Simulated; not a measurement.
# Co2O2, r2SCAN +U: a self-consistent calculation at fixed positions

Program: an electronic-structure code (development build), plane waves with its own PAW datasets. The cell is a known structure type with other elements put in, at an estimated volume. It was generated, and needn't be a real material.

## Input

Lengths are in Å, energies in eV and positions fractional. Keys for the starting density, mixing and convergence are left out.

```yaml
crystal:
  lattice:
    - [2.30259549, 2.30259549, 0.0]
    - [-2.30259549, 2.30259549, 0.0]
    - [0.0, 0.0, 4.60519098]
  atoms:
    - { symbol: Co, position: [0.0, 0.0, 0.0], spin: 3.0 }
    - { symbol: Co, position: [0.5, 0.5, 0.5], spin: -3.0 }
    - { symbol: O, position: [0.5, 0.0, 0.25] }
    - { symbol: O, position: [0.0, 0.5, 0.75] }
kpoints:
  mp_grid: { grid: [6, 6, 4], shift: [0.5, 0.5, 0.0] }
magnetization:
  spin_polarized: true
scf:
  occupations: { method: fermi_dirac, width: 0.0575 }
hamiltonian:
  pseudopotentials: { kind: paw }
  xc: r2scan
  hubbard:
    projectors: all-electron-ortho-atomic
    sites: [{ species: Co, l: d, u_eff: 6.33 }]
basis:
  ecutwfc: 500
```

## Result

- Free energy: -11397.4227 eV per cell, -2849.3557 eV per atom (its zero depends on the PAW datasets)
- Energy extrapolated to zero smearing: -11397.4227 eV per cell
- Valence electrons: 46
- k-points at the start of the run: 18
- Spin: collinear
- Total spin moment of the cell: about 0.0 μB

Electrons near each atom are the smooth valence density's integral over a sphere (radii in Å: Co 1.39, O 0.95). The spheres may overlap, only waves up to 11 Å⁻¹ are summed, and the values aren't ionic charges. The spin moments are the program's own, from other spheres that don't overlap.

| Atom | Electrons | Spin moment, μB |
|---|---|---|
| Co 1 | 16.54 | 2.57 |
| Co 2 | 16.54 | -2.57 |
| O 3 | 5.79 | 0.00 |
| O 4 | 5.79 | 0.00 |

Long-wave Fourier components of the smooth valence density, as its integral over the cell times exp(-iG·r), in electrons:

| h k l | d, Å | Re | Im |
|---|---|---|---|
| 0 1 1 | 2.659 | 23.3 | -8.42 |
| 0 1 -1 | 2.659 | 23.3 | 8.42 |
| 1 0 1 | 2.659 | 23.3 | 8.42 |
| 1 0 -1 | 2.659 | 23.3 | -8.42 |
| 0 0 2 | 2.303 | 14.2 | 0.00 |
| 1 1 0 | 2.303 | 14.2 | 0.00 |
| 1 -1 0 | 2.303 | 14.2 | 0.00 |
| 0 2 0 | 1.628 | 20.0 | 0.00 |
| 1 1 2 | 1.628 | 20.0 | 0.00 |
| 1 1 -2 | 1.628 | 20.0 | 0.00 |
| 1 -1 2 | 1.628 | 20.0 | 0.00 |
| 1 -1 -2 | 1.628 | 20.0 | 0.00 |
| 2 0 0 | 1.628 | 20.0 | 0.00 |
| 0 1 3 | 1.389 | 13.0 | 2.90 |

This state isn't known to be the ground state.
